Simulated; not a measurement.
# Ni2Yb2In4, PBE with spin-orbit coupling: a self-consistent calculation at fixed positions

Program: an electronic-structure code (development build), plane waves with its own PAW datasets. The cell matches entry 1537001 of the Crystallography Open Database, at 1.032 times its volume per atom.

## Input

Lengths are in Å, energies in eV and positions fractional. Keys for the starting density, mixing and convergence are left out.

```yaml
crystal:
  lattice:
    - [4.351709, 0.0, 0.0]
    - [2.175854, -5.218979, 0.0]
    - [0.0, 0.0, -7.660228]
  atoms:
    - { symbol: Ni, position: [0.78122, 0.43756, 0.75] }
    - { symbol: Ni, position: [0.21878, 0.56244, 0.25] }
    - { symbol: Yb, position: [0.06221, 0.87558, 0.75] }
    - { symbol: Yb, position: [0.93779, 0.12442, 0.25] }
    - { symbol: In, position: [0.35197, 0.29606, 0.94763] }
    - { symbol: In, position: [0.64803, 0.70394, 0.44763] }
    - { symbol: In, position: [0.64803, 0.70394, 0.05237] }
    - { symbol: In, position: [0.35197, 0.29606, 0.55237] }
kpoints:
  mp_grid: { grid: [5, 4, 3], shift: [0.0, 0.5, 0.0] }
magnetization:
  noncollinear: true
  spin_orbit: true
scf:
  occupations: { method: methfessel_paxton, width: 0.0132 }
hamiltonian:
  pseudopotentials: { kind: paw_fr }
  xc: pbe
basis:
  ecutwfc: 420
```

## Result

- Free energy: -61704.1661 eV per cell, -7713.0208 eV per atom (its zero depends on the PAW datasets)
- Energy extrapolated to zero smearing: -61704.1661 eV per cell
- Valence electrons: 136
- k-points at the start of the run: 20
- Spin: spinor wavefunctions, with every site's spin moment under 0.01 μB

Electrons near each atom are the smooth valence density's integral over a sphere (radii in Å: Ni 1.38, Yb 1.40, In 1.40). The spheres may overlap, only waves up to 11 Å⁻¹ are summed, and the values aren't ionic charges.

| Atom | Electrons |
|---|---|
| Ni 1 | 17.57 |
| Ni 2 | 17.57 |
| Yb 3 | 21.98 |
| Yb 4 | 21.98 |
| In 5 | 11.55 |
| In 6 | 11.55 |
| In 7 | 11.55 |
| In 8 | 11.55 |

Long-wave Fourier components of the smooth valence density, as its integral over the cell times exp(-iG·r), in electrons:

| h k l | d, Å | Re | Im |
|---|---|---|---|
| 0 1 0 | 5.219 | -13.0 | 0.00 |
| 0 1 1 | 4.313 | -3.40 | 0.00 |
| 0 1 -1 | 4.313 | 3.40 | 0.00 |
| 1 1 0 | 4.017 | 18.5 | 0.00 |
| 1 0 0 | 4.017 | 18.5 | 0.00 |
| 0 0 2 | 3.830 | -38.5 | 0.00 |
| 1 1 1 | 3.557 | 6.22 | 0.00 |
| 1 1 -1 | 3.557 | -6.22 | 0.00 |
| 1 0 1 | 3.557 | -6.22 | 0.00 |
| 1 0 -1 | 3.557 | 6.22 | 0.00 |
| 0 1 2 | 3.088 | -5.09 | 0.00 |
| 0 1 -2 | 3.088 | -5.09 | 0.00 |
| 1 0 2 | 2.772 | -47.3 | 0.00 |
| 1 0 -2 | 2.772 | -47.3 | 0.00 |

This state isn't known to be the ground state.
